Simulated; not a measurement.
# BiH3, r2SCAN: a self-consistent calculation at fixed positions

Program: an electronic-structure code (development build), plane waves with its own PAW datasets. The system is an isolated atom, molecule or cluster in a periodic box.

## Input

Lengths are in Å, energies in eV and positions fractional. Keys for the starting density, mixing and convergence are left out.

```yaml
crystal:
  lattice:
    - [10.852446, 0.0, 0.0]
    - [0.0, 10.512767, 0.0]
    - [0.0, 0.0, 8.604067]
  atoms:
    - { symbol: Bi, position: [0.507363261, 0.534705299, 0.508826264], spin: 2.0 }
    - { symbol: H, position: [0.366849209, 0.610246653, 0.545411432] }
    - { symbol: H, position: [0.524059498, 0.374688806, 0.532570953] }
    - { symbol: H, position: [0.633150791, 0.625311194, 0.454588568] }
kpoints:
  mp_grid: { grid: [1, 1, 1], shift: [0.0, 0.0, 0.0] }
magnetization:
  spin_polarized: true
scf:
  occupations: { method: fermi_dirac, width: 0.0821 }
hamiltonian:
  pseudopotentials: { kind: paw }
  xc: r2scan
basis:
  ecutwfc: 500
```

## Result

- Free energy: -12454.6208 eV per cell, -3113.6552 eV per atom (its zero depends on the PAW datasets)
- Energy extrapolated to zero smearing: -12454.6201 eV per cell
- Valence electrons: 18
- k-points at the start of the run: 1
- Spin: collinear, with every site's spin moment under 0.01 μB

Electrons near each atom are the smooth valence density's integral over a sphere (radii in Å: Bi 1.40, H 0.66). The spheres may overlap, only waves up to 11 Å⁻¹ are summed, and the values aren't ionic charges.

| Atom | Electrons |
|---|---|
| Bi 1 | 13.14 |
| H 2 | 0.60 |
| H 3 | 0.62 |
| H 4 | 0.61 |

Long-wave Fourier components of the smooth valence density, as its integral over the cell times exp(-iG·r), in electrons:

| h k l | d, Å | Re | Im |
|---|---|---|---|
| 1 0 0 | 10.852 | -16.4 | 0.80 |
| 0 1 0 | 10.513 | -15.9 | 3.68 |
| 0 0 1 | 8.604 | -16.2 | 0.93 |
| 1 1 0 | 7.551 | 14.6 | -3.76 |
| 1 -1 0 | 7.551 | 14.8 | 2.45 |
| 1 0 1 | 6.742 | 15.0 | -1.60 |
| 1 0 -1 | 6.742 | 14.6 | 0.15 |
| 0 1 1 | 6.658 | 14.3 | -4.12 |
| 0 1 -1 | 6.658 | 14.4 | -2.49 |
| 1 1 1 | 5.675 | -13.3 | 4.38 |
| 1 1 -1 | 5.675 | -13.1 | 2.40 |
| 1 -1 1 | 5.675 | -13.6 | -1.66 |
| 1 -1 -1 | 5.675 | -13.2 | -2.75 |
| 2 0 0 | 5.426 | 12.8 | -1.37 |

This state isn't known to be the ground state.
